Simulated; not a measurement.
# As4Dy4Li4, PBE: a self-consistent calculation at fixed positions

Program: an electronic-structure code (development build), plane waves with its own PAW datasets. The cell is a known structure type with other elements put in, at an estimated volume. It was generated, and needn't be a real material.

## Input

Lengths are in Å, energies in eV and positions fractional. Keys for the starting density, mixing and convergence are left out.

```yaml
crystal:
  lattice:
    - [7.460999, 0.0, 0.0]
    - [0.0, 4.406652, 0.0]
    - [0.0, 0.0, 7.845964]
  atoms:
    - { symbol: As, position: [0.27496, 0.25, 0.40622] }
    - { symbol: As, position: [0.22504, 0.75, 0.90622] }
    - { symbol: As, position: [0.77496, 0.25, 0.09378] }
    - { symbol: As, position: [0.72504, 0.75, 0.59378] }
    - { symbol: Dy, position: [0.00642, 0.25, 0.70636] }
    - { symbol: Dy, position: [0.49358, 0.75, 0.20636] }
    - { symbol: Dy, position: [0.50642, 0.25, 0.79364] }
    - { symbol: Dy, position: [0.99358, 0.75, 0.29364] }
    - { symbol: Li, position: [0.157, 0.25, 0.074] }
    - { symbol: Li, position: [0.343, 0.75, 0.574] }
    - { symbol: Li, position: [0.657, 0.25, 0.426] }
    - { symbol: Li, position: [0.843, 0.75, 0.926] }
kpoints:
  mp_grid: { grid: [3, 4, 3], shift: [0.5, 0.5, 0.0] }
magnetization:
  spin_polarized: false
scf:
  occupations: { method: cold, width: 0.0585 }
  lower_state_search: "off"
hamiltonian:
  pseudopotentials: { kind: paw }
  xc: pbe
basis:
  ecutwfc: 420
```

## Result

- Free energy: -62660.9716 eV per cell, -5221.7476 eV per atom (its zero depends on the PAW datasets)
- Energy extrapolated to zero smearing: -62660.9406 eV per cell
- Valence electrons: 152
- k-points at the start of the run: 8
- Spin: not polarised

Electrons near each atom are the smooth valence density's integral over a sphere (radii in Å: As 1.40, Dy 1.40, Li 1.40). The spheres may overlap, only waves up to 11 Å⁻¹ are summed, and the values aren't ionic charges.

| Atom | Electrons |
|---|---|
| As 1 | 14.11 |
| As 2 | 14.11 |
| As 3 | 14.11 |
| As 4 | 14.11 |
| Dy 5 | 17.86 |
| Dy 6 | 17.86 |
| Dy 7 | 17.86 |
| Dy 8 | 17.86 |
| Li 9 | 2.83 |
| Li 10 | 2.83 |
| Li 11 | 2.83 |
| Li 12 | 2.83 |

Long-wave Fourier components of the smooth valence density, as its integral over the cell times exp(-iG·r), in electrons:

| h k l | d, Å | Re | Im |
|---|---|---|---|
| 1 0 1 | 5.407 | -6.56 | 0.00 |
| 1 0 -1 | 5.407 | -6.56 | 0.00 |
| 0 0 2 | 3.923 | -27.7 | 0.00 |
| 0 1 1 | 3.842 | 26.9 | 0.00 |
| 0 1 -1 | 3.842 | -26.9 | 0.00 |
| 2 0 0 | 3.731 | 10.7 | 0.00 |
| 1 0 2 | 3.472 | 33.9 | 0.00 |
| 1 0 -2 | 3.472 | -33.9 | 0.00 |
| 1 1 1 | 3.416 | 30.7 | 0.00 |
| 1 1 -1 | 3.416 | 30.7 | 0.00 |
| 1 -1 1 | 3.416 | -30.7 | 0.00 |
| 1 -1 -1 | 3.416 | -30.7 | 0.00 |
| 2 0 1 | 3.369 | 8.48 | 0.00 |
| 2 0 -1 | 3.369 | -8.48 | 0.00 |

This state isn't known to be the ground state.
